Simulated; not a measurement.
# Cd2Cl4, a composed functional: a self-consistent calculation at fixed positions

Program: an electronic-structure code (development build), plane waves with its own PAW datasets. The cell is strained, with displaced atoms. It was generated, and needn't be a real material.

## Input

Lengths are in Å, energies in eV and positions fractional. Keys for the starting density, mixing and convergence are left out.

```yaml
crystal:
  lattice:
    - [5.93545, 3.403435, -0.016844]
    - [-1.955109, 3.362949, -0.003286]
    - [1.968235, 1.122826, 5.982336]
  atoms:
    - { symbol: Cd, position: [0.980397, 0.963201, 0.016664] }
    - { symbol: Cd, position: [0.509285, 0.531311, 0.995701] }
    - { symbol: Cl, position: [0.243566, 0.511249, 0.739943] }
    - { symbol: Cl, position: [0.731873, 0.021929, 0.815588] }
    - { symbol: Cl, position: [0.230356, 0.939969, 0.255317] }
    - { symbol: Cl, position: [0.700422, 0.500821, 0.279415] }
kpoints:
  mp_grid: { grid: [3, 5, 3], shift: [0.5, 0.0, 0.5] }
magnetization:
  spin_polarized: false
scf:
  occupations: { method: fermi_dirac }
  lower_state_search: "off"
hamiltonian:
  pseudopotentials: { kind: paw }
  xc: { exchange: r2scan, correlation: pbesol }
basis:
  ecutwfc: 500
```

## Result

- Free energy: -20907.9788 eV per cell, -3484.6631 eV per atom (its zero depends on the PAW datasets)
- Energy extrapolated to zero smearing: -20907.9788 eV per cell
- Valence electrons: 68
- k-points at the start of the run: 23
- Spin: not polarised

Electrons near each atom are the smooth valence density's integral over a sphere (radii in Å: Cd 1.40, Cl 1.28). The spheres may overlap, only waves up to 11 Å⁻¹ are summed, and the values aren't ionic charges.

| Atom | Electrons |
|---|---|
| Cd 1 | 18.48 |
| Cd 2 | 18.58 |
| Cl 3 | 6.19 |
| Cl 4 | 6.33 |
| Cl 5 | 6.22 |
| Cl 6 | 6.23 |

Long-wave Fourier components of the smooth valence density, as its integral over the cell times exp(-iG·r), in electrons:

| h k l | d, Å | Re | Im |
|---|---|---|---|
| 1 0 0 | 6.404 | -1.67 | 2.87 |
| 0 0 1 | 5.988 | 35.8 | -1.85 |
| 1 0 1 | 5.430 | 0.28 | 3.35 |
| 0 1 0 | 3.890 | -0.50 | 8.02 |
| 1 0 -1 | 3.763 | -0.58 | 5.63 |
| 2 0 1 | 3.357 | 25.6 | 0.38 |
| 1 -1 0 | 3.332 | 27.1 | 0.60 |
| 1 1 0 | 3.317 | 30.5 | 2.02 |
| 0 1 -1 | 3.264 | 0.26 | 7.66 |
| 0 1 1 | 3.260 | 4.16 | 3.78 |
| 2 0 0 | 3.202 | 12.9 | -2.63 |
| 1 0 2 | 3.174 | -3.57 | -0.20 |
| 1 -1 1 | 3.171 | 12.4 | -0.12 |
| 1 1 1 | 3.154 | 12.7 | -0.40 |

This state isn't known to be the ground state.
